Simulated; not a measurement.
# Ti2P2, PBE: a self-consistent calculation at fixed positions

Program: an electronic-structure code (development build), plane waves with its own PAW datasets. The cell is a known structure type with other elements put in, at an estimated volume. It was generated, and needn't be a real material.

## Input

Lengths are in Å, energies in eV and positions fractional. Keys for the starting density, mixing and convergence are left out.

```yaml
crystal:
  lattice:
    - [2.5980232, 2.5980232, 0.0]
    - [-2.5980232, 2.5980232, 0.0]
    - [0.0, 0.0, 5.19604641]
  atoms:
    - { symbol: Ti, position: [0.0, 0.0, 0.0], spin: 1.0 }
    - { symbol: Ti, position: [0.5, 0.5, 0.5], spin: 1.0 }
    - { symbol: P, position: [0.0, 0.0, 0.5] }
    - { symbol: P, position: [0.5, 0.5, 0.0] }
kpoints:
  mp_grid: { grid: [5, 5, 4], shift: [0.5, 0.5, 0.5] }
magnetization:
  spin_polarized: true
scf:
  occupations: { method: fermi_dirac }
hamiltonian:
  pseudopotentials: { kind: paw }
  xc: pbe
basis:
  ecutwfc: 420
```

## Result

- Free energy: -6514.8665 eV per cell, -1628.7166 eV per atom (its zero depends on the PAW datasets)
- Energy extrapolated to zero smearing: -6514.8113 eV per cell
- Valence electrons: 34
- k-points at the start of the run: 12
- Spin: collinear, with every site's spin moment under 0.01 μB

Electrons near each atom are the smooth valence density's integral over a sphere (radii in Å: Ti 1.40, P 1.39). The spheres may overlap, only waves up to 11 Å⁻¹ are summed, and the values aren't ionic charges.

| Atom | Electrons |
|---|---|
| Ti 1 | 10.81 |
| Ti 2 | 10.81 |
| P 3 | 4.65 |
| P 4 | 4.65 |

Long-wave Fourier components of the smooth valence density, as the integral over the cell of the density times exp(-iG·r), in electrons:

| h k l | d, Å | Re | Im |
|---|---|---|---|
| 0 1 1 | 3.000 | 10.9 | 0.00 |
| 0 1 -1 | 3.000 | 10.9 | 0.00 |
| 1 0 1 | 3.000 | 10.9 | 0.00 |
| 1 0 -1 | 3.000 | 10.9 | 0.00 |
| 0 0 2 | 2.598 | 15.2 | 0.00 |
| 1 1 0 | 2.598 | 15.2 | 0.00 |
| 1 -1 0 | 2.598 | 15.2 | 0.00 |
| 1 1 2 | 1.837 | 8.78 | 0.00 |
| 1 1 -2 | 1.837 | 8.78 | 0.00 |
| 1 -1 2 | 1.837 | 8.78 | 0.00 |
| 1 -1 -2 | 1.837 | 8.78 | 0.00 |
| 0 2 0 | 1.837 | 8.78 | 0.00 |
| 2 0 0 | 1.837 | 8.78 | 0.00 |
| 0 1 3 | 1.567 | 6.96 | 0.00 |

This state isn't known to be the ground state.
